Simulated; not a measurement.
# Ag2Sc2O4, a composed functional: a self-consistent calculation at fixed positions

Program: an electronic-structure code (development build), plane waves with its own PAW datasets. The cell matches entry 1509495 of the Crystallography Open Database, at 1.044 times its volume per atom.

## Input

Lengths are in Å, energies in eV and positions fractional. Keys for the starting density, mixing and convergence are left out.

```yaml
crystal:
  lattice:
    - [1.63851, 2.837981, 0.0]
    - [-1.63851, 2.837981, 0.0]
    - [0.0, 0.0, 12.554947]
  atoms:
    - { symbol: Ag, position: [0.3333, 0.3334, 0.25] }
    - { symbol: Ag, position: [0.6666, 0.6667, 0.75] }
    - { symbol: Sc, position: [0.0, 0.0, 0.0] }
    - { symbol: Sc, position: [0.0, 0.0, 0.5] }
    - { symbol: O, position: [0.3333, 0.3334, 0.0818] }
    - { symbol: O, position: [0.6666, 0.6667, 0.5818] }
    - { symbol: O, position: [0.3333, 0.3334, 0.4182] }
    - { symbol: O, position: [0.6667, 0.6667, 0.9182] }
kpoints:
  mp_grid: { grid: [6, 6, 2], shift: [0.0, 0.0, 0.5] }
magnetization:
  spin_polarized: false
scf:
  occupations: { method: fermi_dirac }
  lower_state_search: "off"
hamiltonian:
  pseudopotentials: { kind: paw }
  xc: { exchange: r2scan, correlation: pbe }
basis:
  ecutwfc: 500
```

## Result

- Free energy: -21772.1473 eV per cell, -2721.5184 eV per atom (its zero depends on the PAW datasets)
- Energy extrapolated to zero smearing: -21772.1473 eV per cell
- Valence electrons: 84
- k-points at the start of the run: 36
- Spin: not polarised

Electrons near each atom are the smooth valence density's integral over a sphere (radii in Å: Ag 1.40, Sc 1.40, O 0.95). The spheres may overlap, only waves up to 11 Å⁻¹ are summed, and the values aren't ionic charges.

| Atom | Electrons |
|---|---|
| Ag 1 | 18.03 |
| Ag 2 | 18.03 |
| Sc 3 | 9.81 |
| Sc 4 | 9.81 |
| O 5 | 5.75 |
| O 6 | 5.75 |
| O 7 | 5.75 |
| O 8 | 5.75 |

Long-wave Fourier components of the smooth valence density, as the integral over the cell of the density times exp(-iG·r), in electrons:

| h k l | d, Å | Re | Im |
|---|---|---|---|
| 0 0 2 | 6.277 | -3.77 | 0.00 |
| 0 0 4 | 3.139 | 30.5 | 0.00 |
| 0 1 0 | 2.838 | -9.02 | 0.01 |
| 1 0 0 | 2.838 | -9.02 | -0.01 |
| 1 1 0 | 2.838 | -9.01 | 0.00 |
| 0 1 1 | 2.768 | -27.9 | 0.01 |
| 0 1 -1 | 2.768 | 27.9 | -0.01 |
| 1 0 1 | 2.768 | -27.9 | -0.01 |
| 1 0 -1 | 2.768 | 27.9 | 0.01 |
| 1 1 1 | 2.768 | 27.9 | 0.00 |
| 1 1 -1 | 2.768 | -27.9 | 0.00 |
| 0 1 2 | 2.586 | 17.9 | 0.00 |
| 0 1 -2 | 2.586 | 17.9 | 0.00 |
| 1 0 2 | 2.586 | 17.9 | 0.00 |

This state isn't known to be the ground state.
